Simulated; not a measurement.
# In2O8Ca4, PBE: a self-consistent calculation at fixed positions

Program: an electronic-structure code (development build), plane waves with its own PAW datasets. The cell is a known structure type with other elements put in, at an estimated volume. It was generated, and needn't be a real material.

## Input

Lengths are in Å, energies in eV and positions fractional. Keys for the starting density, mixing and convergence are left out.

```yaml
crystal:
  lattice:
    - [5.802876, 0.0, 0.0]
    - [0.0, 9.784365, 0.0]
    - [0.0, 0.0, 3.294276]
  atoms:
    - { symbol: In, position: [0.0, 0.0, 0.0] }
    - { symbol: In, position: [0.5, 0.5, 0.0] }
    - { symbol: O, position: [0.3631, 0.3097, 0.0] }
    - { symbol: O, position: [0.6369, 0.6903, 0.0] }
    - { symbol: O, position: [0.8631, 0.1903, 0.0] }
    - { symbol: O, position: [0.1369, 0.8097, 0.0] }
    - { symbol: Ca, position: [0.0718, 0.31768, 0.5] }
    - { symbol: Ca, position: [0.9282, 0.68232, 0.5] }
    - { symbol: Ca, position: [0.5718, 0.18232, 0.5] }
    - { symbol: Ca, position: [0.4282, 0.81768, 0.5] }
    - { symbol: O, position: [0.2257, 0.0502, 0.5] }
    - { symbol: O, position: [0.7743, 0.9498, 0.5] }
    - { symbol: O, position: [0.7257, 0.4498, 0.5] }
    - { symbol: O, position: [0.2743, 0.5502, 0.5] }
kpoints:
  mp_grid: { grid: [3, 2, 6], shift: [0.0, 0.5, 0.0] }
magnetization:
  spin_polarized: false
scf:
  occupations: { method: fermi_dirac }
  lower_state_search: "off"
hamiltonian:
  pseudopotentials: { kind: paw }
  xc: pbe
basis:
  ecutwfc: 420
```

## Result

- Free energy: -23012.2171 eV per cell, -1643.7298 eV per atom (its zero depends on the PAW datasets)
- Energy extrapolated to zero smearing: -23012.0361 eV per cell
- Valence electrons: 114
- k-points at the start of the run: 8
- Spin: not polarised

Electrons near each atom are the smooth valence density's integral over a sphere (radii in Å: In 1.40, O 0.95, Ca 1.40). The spheres may overlap, only waves up to 11 Å⁻¹ are summed, and the values aren't ionic charges.

| Atom | Electrons |
|---|---|
| In 1 | 11.93 |
| In 2 | 11.93 |
| O 3 | 5.69 |
| O 4 | 5.69 |
| O 5 | 5.69 |
| O 6 | 5.69 |
| Ca 7 | 8.61 |
| Ca 8 | 8.61 |
| Ca 9 | 8.61 |
| Ca 10 | 8.61 |
| O 11 | 5.62 |
| O 12 | 5.62 |
| O 13 | 5.62 |
| O 14 | 5.62 |

Long-wave Fourier components of the smooth valence density, as its integral over the cell times exp(-iG·r), in electrons:

| h k l | d, Å | Re | Im |
|---|---|---|---|
| 1 1 0 | 4.991 | 17.6 | 0.00 |
| 1 -1 0 | 4.991 | 17.6 | 0.00 |
| 0 2 0 | 4.892 | 1.55 | 0.00 |
| 1 2 0 | 3.740 | 7.43 | 0.00 |
| 1 -2 0 | 3.740 | -7.43 | 0.00 |
| 0 0 1 | 3.294 | -8.37 | 0.00 |
| 2 0 0 | 2.901 | 8.51 | 0.00 |
| 1 3 0 | 2.843 | 24.2 | 0.00 |
| 1 -3 0 | 2.843 | 24.2 | 0.00 |
| 2 1 0 | 2.782 | -0.86 | 0.00 |
| 2 -1 0 | 2.782 | 0.86 | 0.00 |
| 1 1 1 | 2.749 | 23.5 | 0.00 |
| 1 1 -1 | 2.749 | 23.5 | 0.00 |
| 1 -1 1 | 2.749 | 23.5 | 0.00 |

This state isn't known to be the ground state.
